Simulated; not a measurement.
# Li2K2Se2, PBE: a self-consistent calculation at fixed positions

Program: an electronic-structure code (development build), plane waves with its own PAW datasets. The cell is strained, with displaced atoms. It was generated, and needn't be a real material.

## Input

Lengths are in Å, energies in eV and positions fractional. Keys for the starting density, mixing and convergence are left out.

```yaml
crystal:
  lattice:
    - [4.475636, -0.01194, -0.002858]
    - [-0.01194, 4.548978, -0.012336]
    - [-0.004582, -0.019775, 7.238677]
  atoms:
    - { symbol: Li, position: [0.703976, 0.257847, 0.046185] }
    - { symbol: Li, position: [0.21833, 0.761604, 0.977247] }
    - { symbol: K, position: [0.229936, 0.219064, 0.608813] }
    - { symbol: K, position: [0.72596, 0.80671, 0.374038] }
    - { symbol: Se, position: [0.242499, 0.257585, 0.200564] }
    - { symbol: Se, position: [0.753923, 0.707237, 0.810498] }
kpoints:
  mp_grid: { grid: [4, 4, 3], shift: [0.5, 0.0, 0.5] }
magnetization:
  spin_polarized: false
scf:
  occupations: { method: methfessel_paxton, width: 0.097 }
  lower_state_search: "off"
hamiltonian:
  pseudopotentials: { kind: paw }
  xc: pbe
basis:
  ecutwfc: 420
```

## Result

- Free energy: -14429.8436 eV per cell, -2404.9739 eV per atom (its zero depends on the PAW datasets)
- Energy extrapolated to zero smearing: -14429.8436 eV per cell
- Valence electrons: 56
- k-points at the start of the run: 24
- Spin: not polarised

Electrons near each atom are the smooth valence density's integral over a sphere (radii in Å: Li 1.40, K 1.40, Se 1.40). The spheres may overlap, only waves up to 11 Å⁻¹ are summed, and the values aren't ionic charges.

| Atom | Electrons |
|---|---|
| Li 1 | 2.77 |
| Li 2 | 2.71 |
| K 3 | 7.86 |
| K 4 | 7.86 |
| Se 5 | 15.09 |
| Se 6 | 15.04 |

Long-wave Fourier components of the smooth valence density, as the integral over the cell of the density times exp(-iG·r), in electrons:

| h k l | d, Å | Re | Im |
|---|---|---|---|
| 0 0 1 | 7.239 | 3.74 | -1.32 |
| 0 1 0 | 4.549 | -0.58 | -0.78 |
| 1 0 0 | 4.476 | 0.61 | -0.07 |
| 0 1 -1 | 3.861 | 12.7 | 4.63 |
| 0 1 1 | 3.842 | -20.2 | -1.92 |
| 1 0 -1 | 3.809 | 15.0 | 0.07 |
| 1 0 1 | 3.804 | -14.6 | 2.27 |
| 0 0 2 | 3.619 | -14.2 | 0.91 |
| 1 -1 0 | 3.199 | 28.7 | -1.16 |
| 1 1 0 | 3.182 | -28.9 | -2.63 |
| 1 -1 1 | 2.929 | 2.43 | -3.71 |
| 1 -1 -1 | 2.923 | -8.85 | -2.97 |
| 1 1 -1 | 2.918 | -0.77 | -0.60 |
| 1 1 1 | 2.908 | 7.58 | 0.99 |

This state isn't known to be the ground state.
